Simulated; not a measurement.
# TbSn2ClO4, PBE: a self-consistent calculation at fixed positions

Program: an electronic-structure code (development build), plane waves with its own PAW datasets. The cell is a slab in vacuum. It was generated, and needn't be a real material.

## Input

Lengths are in Å, energies in eV and positions fractional. Keys for the starting density, mixing and convergence are left out.

```yaml
crystal:
  lattice:
    - [3.707141, 0.0, 0.0]
    - [0.14544, -8.438362, 0.0]
    - [0.0, 0.0, 11.546568]
  atoms:
    - { symbol: Tb, position: [0.023775, 0.98039, 0.079475] }
    - { symbol: Sn, position: [0.554063, 0.698764, 0.233403] }
    - { symbol: Sn, position: [0.546258, 0.26432, 0.224519] }
    - { symbol: Cl, position: [0.990074, 0.488876, 0.082943] }
    - { symbol: O, position: [0.521818, 0.866191, 0.084403] }
    - { symbol: O, position: [0.00168, 0.832467, 0.245235] }
    - { symbol: O, position: [0.438256, 0.166445, 0.068469] }
    - { symbol: O, position: [0.019685, 0.155364, 0.223644] }
kpoints:
  mp_grid: { grid: [5, 2, 1], shift: [0.0, 0.5, 0.0] }
magnetization:
  spin_polarized: false
scf:
  occupations: { method: fermi_dirac }
  lower_state_search: "off"
hamiltonian:
  pseudopotentials: { kind: paw }
  xc: pbe
basis:
  ecutwfc: 420
```

## Result

- Free energy: -25337.5433 eV per cell, -3167.1929 eV per atom (its zero depends on the PAW datasets)
- Energy extrapolated to zero smearing: -25337.2095 eV per cell
- Valence electrons: 78
- k-points at the start of the run: 5
- Spin: not polarised

Electrons near each atom are the smooth valence density's integral over a sphere (radii in Å: Tb 1.40, Sn 1.40, Cl 1.28, O 0.95). The spheres may overlap, only waves up to 11 Å⁻¹ are summed, and the values aren't ionic charges.

| Atom | Electrons |
|---|---|
| Tb 1 | 17.17 |
| Sn 2 | 12.15 |
| Sn 3 | 12.39 |
| Cl 4 | 6.14 |
| O 5 | 5.70 |
| O 6 | 5.62 |
| O 7 | 5.60 |
| O 8 | 5.69 |

Long-wave Fourier components of the smooth valence density, as its integral over the cell times exp(-iG·r), in electrons:

| h k l | d, Å | Re | Im |
|---|---|---|---|
| 0 0 1 | 11.547 | 36.9 | -55.6 |
| 0 1 0 | 8.438 | 18.5 | 0.58 |
| 0 1 1 | 6.813 | 15.8 | -10.0 |
| 0 1 -1 | 6.813 | 14.3 | 8.40 |
| 0 0 2 | 5.773 | -15.2 | -36.0 |
| 0 1 2 | 4.765 | 6.40 | -14.0 |
| 0 1 -2 | 4.765 | 8.80 | 12.8 |
| 0 2 0 | 4.219 | -7.11 | 0.24 |
| 0 2 1 | 3.963 | 8.53 | 17.1 |
| 0 2 -1 | 3.963 | 11.9 | -11.4 |
| 0 0 3 | 3.849 | -7.80 | -0.99 |
| 1 0 0 | 3.707 | 0.12 | 2.20 |
| 1 0 1 | 3.529 | 8.78 | 1.47 |
| 1 0 -1 | 3.529 | 1.41 | -5.31 |

This state isn't known to be the ground state.
